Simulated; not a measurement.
# O6Ge2V2, PBE +U: a self-consistent calculation at fixed positions

Program: an electronic-structure code (development build), plane waves with its own PAW datasets. The cell is a known structure type with other elements put in, at an estimated volume. It was generated, and needn't be a real material.

## Input

Lengths are in Å, energies in eV and positions fractional. Keys for the starting density, mixing and convergence are left out.

```yaml
crystal:
  lattice:
    - [4.77666486, 0.0, 0.0]
    - [0.0, 8.41524881, 0.0]
    - [0.0, 0.0, 2.9289178]
  atoms:
    - { symbol: O, position: [0.2836, 0.083, 0.5] }
    - { symbol: O, position: [0.7164, 0.917, 0.5] }
    - { symbol: O, position: [0.2836, 0.417, 0.5] }
    - { symbol: O, position: [0.7164, 0.583, 0.5] }
    - { symbol: Ge, position: [0.0744, 0.25, 0.5] }
    - { symbol: Ge, position: [0.9256, 0.75, 0.5] }
    - { symbol: O, position: [0.864, 0.25, 0.0] }
    - { symbol: O, position: [0.136, 0.75, 0.0] }
    - { symbol: V, position: [0.5, 0.0, 0.0] }
    - { symbol: V, position: [0.5, 0.5, 0.0] }
kpoints:
  mp_grid: { grid: [4, 2, 6], shift: [0.0, 0.0, 0.0] }
magnetization:
  spin_polarized: true
scf:
  occupations: { method: fermi_dirac, width: 0.1198 }
hamiltonian:
  pseudopotentials: { kind: paw }
  xc: pbe
  hubbard:
    projectors: all-electron-ortho-atomic
    sites: [{ species: V, l: d, u_eff: 6.72 }]
    double_counting: amf
total_charge: -2
basis:
  ecutwfc: 420
```

## Result

- Free energy: -17802.5582 eV per cell, -1780.2558 eV per atom (its zero depends on the PAW datasets)
- Energy extrapolated to zero smearing: -17802.5158 eV per cell
- Valence electrons: 92
- k-points at the start of the run: 28 (the crystal's symmetry wasn't imposed)
- Spin: collinear
- Total spin moment of the cell: about 1.4 μB

Electrons near each atom are the smooth valence density's integral over a sphere (radii in Å: O 0.95, Ge 1.40, V 1.40). The spheres may overlap, only waves up to 11 Å⁻¹ are summed, and the values aren't ionic charges. The spin moments are the program's own, from other spheres that don't overlap.

| Atom | Electrons | Spin moment, μB |
|---|---|---|
| O 1 | 5.97 | 0.03 |
| O 2 | 5.97 | 0.03 |
| O 3 | 5.97 | 0.03 |
| O 4 | 5.97 | 0.03 |
| Ge 5 | 15.33 | 0.01 |
| Ge 6 | 15.33 | 0.01 |
| O 7 | 5.84 | 0.00 |
| O 8 | 5.84 | 0.00 |
| V 9 | 13.22 | 0.50 |
| V 10 | 13.22 | 0.50 |

Long-wave Fourier components of the smooth valence density, as its integral over the cell times exp(-iG·r), in electrons:

| h k l | d, Å | Re | Im |
|---|---|---|---|
| 1 0 0 | 4.777 | 1.88 | 0.00 |
| 0 2 0 | 4.208 | -1.67 | 0.00 |
| 1 1 0 | 4.154 | -12.3 | 0.00 |
| 1 -1 0 | 4.154 | 12.3 | 0.00 |
| 1 2 0 | 3.157 | -42.9 | 0.00 |
| 1 -2 0 | 3.157 | -42.9 | 0.00 |
| 0 0 1 | 2.929 | -11.2 | 0.00 |
| 1 0 1 | 2.497 | -21.6 | 0.00 |
| 1 0 -1 | 2.497 | -21.6 | 0.00 |
| 1 3 0 | 2.419 | -13.3 | 0.00 |
| 1 -3 0 | 2.419 | 13.3 | 0.00 |
| 0 2 1 | 2.404 | 15.8 | 0.00 |
| 0 2 -1 | 2.404 | 15.8 | 0.00 |
| 1 1 1 | 2.394 | 20.6 | 0.00 |

This state isn't known to be the ground state.
